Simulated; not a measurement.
# O6Si2Tb2, a composed functional: a self-consistent calculation at fixed positions

Program: an electronic-structure code (development build), plane waves with its own PAW datasets. The cell is a known structure type with other elements put in, at an estimated volume. It was generated, and needn't be a real material.

## Input

Lengths are in Å, energies in eV and positions fractional. Keys for the starting density, mixing and convergence are left out.

```yaml
crystal:
  lattice:
    - [6.510312, 0.0, 0.0]
    - [0.0, 5.213993, 0.0]
    - [-1.318779, 0.0, 4.085457]
  atoms:
    - { symbol: O, position: [0.38, 0.25, 0.319] }
    - { symbol: O, position: [0.62, 0.75, 0.681] }
    - { symbol: Si, position: [0.257, 0.25, 0.002] }
    - { symbol: Si, position: [0.743, 0.75, 0.998] }
    - { symbol: Tb, position: [0.776, 0.25, 0.62] }
    - { symbol: Tb, position: [0.224, 0.75, 0.38] }
    - { symbol: O, position: [0.174, 0.02, 0.839] }
    - { symbol: O, position: [0.826, 0.52, 0.161] }
    - { symbol: O, position: [0.826, 0.98, 0.161] }
    - { symbol: O, position: [0.174, 0.48, 0.839] }
kpoints:
  mp_grid: { grid: [3, 4, 5], shift: [0.5, 0.0, 0.0] }
magnetization:
  spin_polarized: false
scf:
  occupations: { method: cold, width: 0.0196 }
  lower_state_search: standard
hamiltonian:
  pseudopotentials: { kind: paw }
  xc: { exchange: r2scan, correlation: pbesol }
basis:
  ecutwfc: 500
```

## Result

- Free energy: -24633.0084 eV per cell, -2463.3008 eV per atom (its zero depends on the PAW datasets)
- Energy extrapolated to zero smearing: -24633.0076 eV per cell
- Valence electrons: 82
- k-points at the start of the run: 24
- Spin: not polarised

Electrons near each atom are the smooth valence density's integral over a sphere (radii in Å: O 0.95, Si 1.40, Tb 1.40). The spheres may overlap, only waves up to 11 Å⁻¹ are summed, and the values aren't ionic charges.

| Atom | Electrons |
|---|---|
| O 1 | 6.08 |
| O 2 | 6.08 |
| Si 3 | 10.22 |
| Si 4 | 10.22 |
| Tb 5 | 16.71 |
| Tb 6 | 16.71 |
| O 7 | 6.04 |
| O 8 | 6.04 |
| O 9 | 6.04 |
| O 10 | 6.04 |

Long-wave Fourier components of the smooth valence density, as its integral over the cell times exp(-iG·r), in electrons:

| h k l | d, Å | Re | Im |
|---|---|---|---|
| 1 0 0 | 6.196 | 7.28 | 0.00 |
| 0 0 1 | 4.085 | -10.1 | 0.00 |
| 1 0 -1 | 4.026 | 14.5 | 0.00 |
| 1 1 0 | 3.989 | 14.4 | 0.00 |
| 1 -1 0 | 3.989 | -14.4 | 0.00 |
| 0 1 1 | 3.216 | 10.1 | 0.00 |
| 0 1 -1 | 3.216 | -10.1 | 0.00 |
| 1 1 -1 | 3.187 | -28.2 | 0.00 |
| 1 -1 -1 | 3.187 | 28.2 | 0.00 |
| 2 0 0 | 3.098 | -35.2 | 0.00 |
| 1 0 1 | 3.012 | -3.17 | 0.00 |
| 2 0 -1 | 2.942 | -7.76 | 0.00 |
| 2 1 0 | 2.663 | 13.7 | 0.00 |
| 2 -1 0 | 2.663 | -13.7 | 0.00 |

This state isn't known to be the ground state.
